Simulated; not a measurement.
# Mo2, a composed functional: a self-consistent calculation at fixed positions

Program: an electronic-structure code (development build), plane waves with its own PAW datasets. The cell is a known structure type with other elements put in, at an estimated volume. It was generated, and needn't be a real material.

## Input

Lengths are in Å, energies in eV and positions fractional. Keys for the starting density, mixing and convergence are left out.

```yaml
crystal:
  lattice:
    - [1.41275887, 2.44696906, 0.0]
    - [-1.41275887, 2.44696906, 0.0]
    - [0.0, 0.0, 4.43061653]
  atoms:
    - { symbol: Mo, position: [0.33333, 0.33334, 0.75] }
    - { symbol: Mo, position: [0.66666, 0.66667, 0.25] }
kpoints:
  mp_grid: { grid: [7, 7, 4], shift: [0.0, 0.0, 0.0] }
magnetization:
  spin_polarized: false
scf:
  occupations: { method: methfessel_paxton, width: 0.0123 }
  lower_state_search: "off"
hamiltonian:
  pseudopotentials: { kind: paw }
  xc: { exchange: { pbe: 0.72, slater: 0.28 }, correlation: pbe }
basis:
  ecutwfc: 420
```

## Result

- Free energy: -9821.7211 eV per cell, -4910.8605 eV per atom (its zero depends on the PAW datasets)
- Energy extrapolated to zero smearing: -9821.7211 eV per cell
- Valence electrons: 28
- k-points at the start of the run: 24
- Spin: not polarised

Electrons near each atom are the smooth valence density's integral over a sphere (radii in Å: Mo 1.40). The spheres may overlap, only waves up to 11 Å⁻¹ are summed, and the values aren't ionic charges.

| Atom | Electrons |
|---|---|
| Mo 1 | 12.95 |
| Mo 2 | 12.95 |

Long-wave Fourier components of the smooth valence density, as its integral over the cell times exp(-iG·r), in electrons:

| h k l | d, Å | Re | Im |
|---|---|---|---|
| 1 1 0 | 2.447 | -6.03 | 0.00 |
| 0 1 0 | 2.447 | -6.03 | 0.00 |
| 1 0 0 | 2.447 | -6.03 | 0.00 |
| 0 0 2 | 2.215 | -10.3 | 0.00 |
| 0 1 1 | 2.142 | 8.43 | 0.00 |
| 0 1 -1 | 2.142 | -8.43 | 0.00 |
| 1 0 1 | 2.142 | 8.43 | 0.00 |
| 1 0 -1 | 2.142 | -8.43 | 0.00 |
| 1 1 1 | 2.142 | -8.43 | 0.00 |
| 1 1 -1 | 2.142 | 8.43 | 0.00 |
| 0 1 2 | 1.642 | 2.86 | 0.00 |
| 0 1 -2 | 1.642 | 2.86 | 0.00 |
| 1 0 2 | 1.642 | 2.86 | 0.00 |
| 1 0 -2 | 1.642 | 2.86 | 0.00 |

This state isn't known to be the ground state.
